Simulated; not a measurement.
# Sb2Te4I2, PBE: a self-consistent calculation at fixed positions

Program: an electronic-structure code (development build), plane waves with its own PAW datasets. The cell is a known structure type with other elements put in, then strained and with its atoms displaced. It was generated, and needn't be a real material.

## Input

Lengths are in Å, energies in eV and positions fractional. Keys for the starting density, mixing and convergence are left out.

```yaml
crystal:
  lattice:
    - [0.083187, 0.104929, 7.236531]
    - [4.634378, -4.564258, 3.604918]
    - [4.344541, 4.357608, -3.50278]
  atoms:
    - { symbol: Sb, position: [0.744316, 0.524668, 0.483627] }
    - { symbol: Sb, position: [0.220082, 0.506723, 0.487097] }
    - { symbol: Te, position: [0.680577, 0.498932, 0.809696] }
    - { symbol: Te, position: [0.191005, 0.145539, 0.522308] }
    - { symbol: Te, position: [0.328198, 0.537091, 0.205616] }
    - { symbol: Te, position: [0.814611, 0.862782, 0.478934] }
    - { symbol: I, position: [0.257535, 0.98284, 0.980994] }
    - { symbol: I, position: [0.761948, 0.006742, 0.028146] }
kpoints:
  mp_grid: { grid: [3, 3, 3], shift: [0.5, 0.0, 0.0] }
magnetization:
  spin_polarized: false
scf:
  occupations: { method: fermi_dirac }
  lower_state_search: "off"
hamiltonian:
  pseudopotentials: { kind: paw }
  xc: pbe
basis:
  ecutwfc: 420
```

## Result

- Free energy: -55912.0968 eV per cell, -6989.0121 eV per atom (its zero depends on the PAW datasets)
- Energy extrapolated to zero smearing: -55911.9666 eV per cell
- Valence electrons: 128
- k-points at the start of the run: 14
- Spin: not polarised

Electrons near each atom are the smooth valence density's integral over a sphere (radii in Å: Sb 1.40, Te 1.40, I 1.40). The spheres may overlap, only waves up to 11 Å⁻¹ are summed, and the values aren't ionic charges.

| Atom | Electrons |
|---|---|
| Sb 1 | 13.16 |
| Sb 2 | 13.13 |
| Te 3 | 14.07 |
| Te 4 | 13.93 |
| Te 5 | 14.19 |
| Te 6 | 13.99 |
| I 7 | 14.97 |
| I 8 | 14.98 |

Long-wave Fourier components of the smooth valence density, as its integral over the cell times exp(-iG·r), in electrons:

| h k l | d, Å | Re | Im |
|---|---|---|---|
| 0 1 0 | 6.512 | -5.82 | 6.17 |
| 0 0 1 | 6.217 | -14.6 | -3.48 |
| 1 0 0 | 5.725 | 0.43 | 0.34 |
| 1 1 0 | 5.697 | 1.08 | -1.66 |
| 1 0 -1 | 5.566 | -0.54 | 0.67 |
| 1 1 -1 | 5.562 | -5.00 | 0.86 |
| 0 1 -1 | 4.508 | 20.4 | -1.58 |
| 0 1 1 | 4.485 | 30.9 | 1.10 |
| 2 1 -1 | 3.616 | -0.15 | -3.06 |
| 1 -1 0 | 3.595 | 26.1 | 0.86 |
| 1 2 0 | 3.574 | -27.0 | 4.63 |
| 1 -1 -1 | 3.549 | -41.7 | -2.10 |
| 1 2 -1 | 3.546 | 27.5 | -2.89 |
| 1 0 1 | 3.525 | -23.9 | 1.10 |

This state isn't known to be the ground state.
